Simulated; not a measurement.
# Cu2Ce2Sn2, PBE: a self-consistent calculation at fixed positions

Program: an electronic-structure code (development build), plane waves with its own PAW datasets. The cell is strained, with displaced atoms. It was generated, and needn't be a real material.

## Input

Lengths are in Å, energies in eV and positions fractional. Keys for the starting density, mixing and convergence are left out.

```yaml
crystal:
  lattice:
    - [2.216666, 3.979394, -0.073277]
    - [-2.187041, 3.96229, -0.014069]
    - [-0.101609, -0.086543, 7.928094]
  atoms:
    - { symbol: Cu, position: [0.322134, 0.315343, 0.265917] }
    - { symbol: Cu, position: [0.660956, 0.674176, 0.773917] }
    - { symbol: Ce, position: [0.992075, 0.021833, 0.001774] }
    - { symbol: Ce, position: [0.008343, 0.98896, 0.503773] }
    - { symbol: Sn, position: [0.335207, 0.346595, 0.754785] }
    - { symbol: Sn, position: [0.640942, 0.664837, 0.24462] }
kpoints:
  mp_grid: { grid: [5, 5, 3], shift: [0.5, 0.0, 0.5] }
magnetization:
  spin_polarized: false
scf:
  occupations: { method: fermi_dirac }
  lower_state_search: "off"
hamiltonian:
  pseudopotentials: { kind: paw }
  xc: pbe
basis:
  ecutwfc: 420
```

## Result

- Free energy: -38452.6983 eV per cell, -6408.7830 eV per atom (its zero depends on the PAW datasets)
- Energy extrapolated to zero smearing: -38452.4364 eV per cell
- Valence electrons: 90
- k-points at the start of the run: 38
- Spin: not polarised

Electrons near each atom are the smooth valence density's integral over a sphere (radii in Å: Cu 1.40, Ce 1.40, Sn 1.40). The spheres may overlap, only waves up to 11 Å⁻¹ are summed, and the values aren't ionic charges.

| Atom | Electrons |
|---|---|
| Cu 1 | 18.57 |
| Cu 2 | 18.58 |
| Ce 3 | 9.34 |
| Ce 4 | 9.30 |
| Sn 5 | 12.51 |
| Sn 6 | 12.51 |

Long-wave Fourier components of the smooth valence density, as its integral over the cell times exp(-iG·r), in electrons:

| h k l | d, Å | Re | Im |
|---|---|---|---|
| 0 0 1 | 7.925 | 1.74 | 0.02 |
| 1 1 0 | 3.970 | -13.1 | -2.40 |
| 0 0 2 | 3.962 | -38.0 | 7.47 |
| 1 0 0 | 3.862 | -14.0 | -1.71 |
| 0 1 0 | 3.839 | -11.6 | -0.51 |
| 1 1 -1 | 3.581 | -8.12 | -5.51 |
| 1 1 1 | 3.519 | 7.36 | -2.23 |
| 1 0 -1 | 3.518 | 10.8 | 4.15 |
| 0 1 1 | 3.471 | -13.1 | 1.00 |
| 0 1 -1 | 3.438 | 11.5 | 3.72 |
| 1 0 1 | 3.427 | -12.7 | 3.74 |
| 1 1 -2 | 2.836 | 29.4 | 5.30 |
| 1 0 -2 | 2.813 | 30.2 | 5.29 |
| 1 1 2 | 2.775 | 29.8 | -3.17 |

This state isn't known to be the ground state.
